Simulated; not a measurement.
# I6Cs2Pt, a composed functional: a self-consistent calculation at fixed positions

Program: an electronic-structure code (development build), plane waves with its own PAW datasets. The cell is a slab in vacuum. It was generated, and needn't be a real material.

## Input

Lengths are in Å, energies in eV and positions fractional. Keys for the starting density, mixing and convergence are left out.

```yaml
crystal:
  lattice:
    - [7.712778, 0.0, 0.0]
    - [-3.926807, 6.588051, 0.0]
    - [0.0, 0.0, 18.157299]
  atoms:
    - { symbol: I, position: [0.998558, 0.473837, 0.254956] }
    - { symbol: I, position: [0.669934, 0.836567, 0.09018] }
    - { symbol: I, position: [0.674766, 0.318071, 0.089312] }
    - { symbol: I, position: [0.003665, 0.997414, 0.255751] }
    - { symbol: I, position: [0.516421, 0.996766, 0.258895] }
    - { symbol: I, position: [0.158396, 0.329634, 0.090836] }
    - { symbol: Cs, position: [0.505932, 0.497035, 0.258406] }
    - { symbol: Cs, position: [0.17005, 0.825731, 0.081883] }
    - { symbol: Pt, position: [0.839702, 0.156375, 0.169115] }
kpoints:
  mp_grid: { grid: [3, 3, 1], shift: [0.5, 0.5, 0.0] }
magnetization:
  spin_polarized: false
scf:
  occupations: { method: methfessel_paxton, width: 0.1865 }
  lower_state_search: "off"
hamiltonian:
  pseudopotentials: { kind: paw }
  xc: { exchange: slater, correlation: lda }
basis:
  ecutwfc: 420
```

## Result

- Free energy: -67396.5149 eV per cell, -7488.5017 eV per atom (its zero depends on the PAW datasets)
- Energy extrapolated to zero smearing: -67396.5154 eV per cell
- Valence electrons: 138
- k-points at the start of the run: 5
- Spin: not polarised

Electrons near each atom are the smooth valence density's integral over a sphere (radii in Å: I 1.40, Cs 1.40, Pt 1.40). The spheres may overlap, only waves up to 11 Å⁻¹ are summed, and the values aren't ionic charges.

| Atom | Electrons |
|---|---|
| I 1 | 15.13 |
| I 2 | 15.16 |
| I 3 | 15.12 |
| I 4 | 15.10 |
| I 5 | 15.10 |
| I 6 | 15.15 |
| Cs 7 | 6.68 |
| Cs 8 | 6.68 |
| Pt 9 | 17.17 |

Long-wave Fourier components of the smooth valence density, as its integral over the cell times exp(-iG·r), in electrons:

| h k l | d, Å | Re | Im |
|---|---|---|---|
| 0 0 1 | 18.157 | 56.0 | -105 |
| 0 0 2 | 9.079 | -40.0 | -59.6 |
| 1 -1 0 | 6.687 | -13.0 | 26.7 |
| 1 0 0 | 6.625 | 14.2 | 23.1 |
| 0 1 0 | 6.588 | 14.8 | -23.3 |
| 1 -1 1 | 6.275 | 19.2 | 26.5 |
| 1 -1 -1 | 6.275 | -22.4 | 1.59 |
| 1 0 1 | 6.224 | 19.7 | -1.13 |
| 1 0 -1 | 6.224 | -15.5 | 27.1 |
| 0 1 1 | 6.193 | -16.3 | -27.3 |
| 0 1 -1 | 6.193 | 19.5 | 1.66 |
| 0 0 3 | 6.052 | -14.7 | 0.68 |
| 1 -1 2 | 5.384 | 30.6 | -4.53 |
| 1 -1 -2 | 5.384 | -8.26 | -9.96 |

This state isn't known to be the ground state.
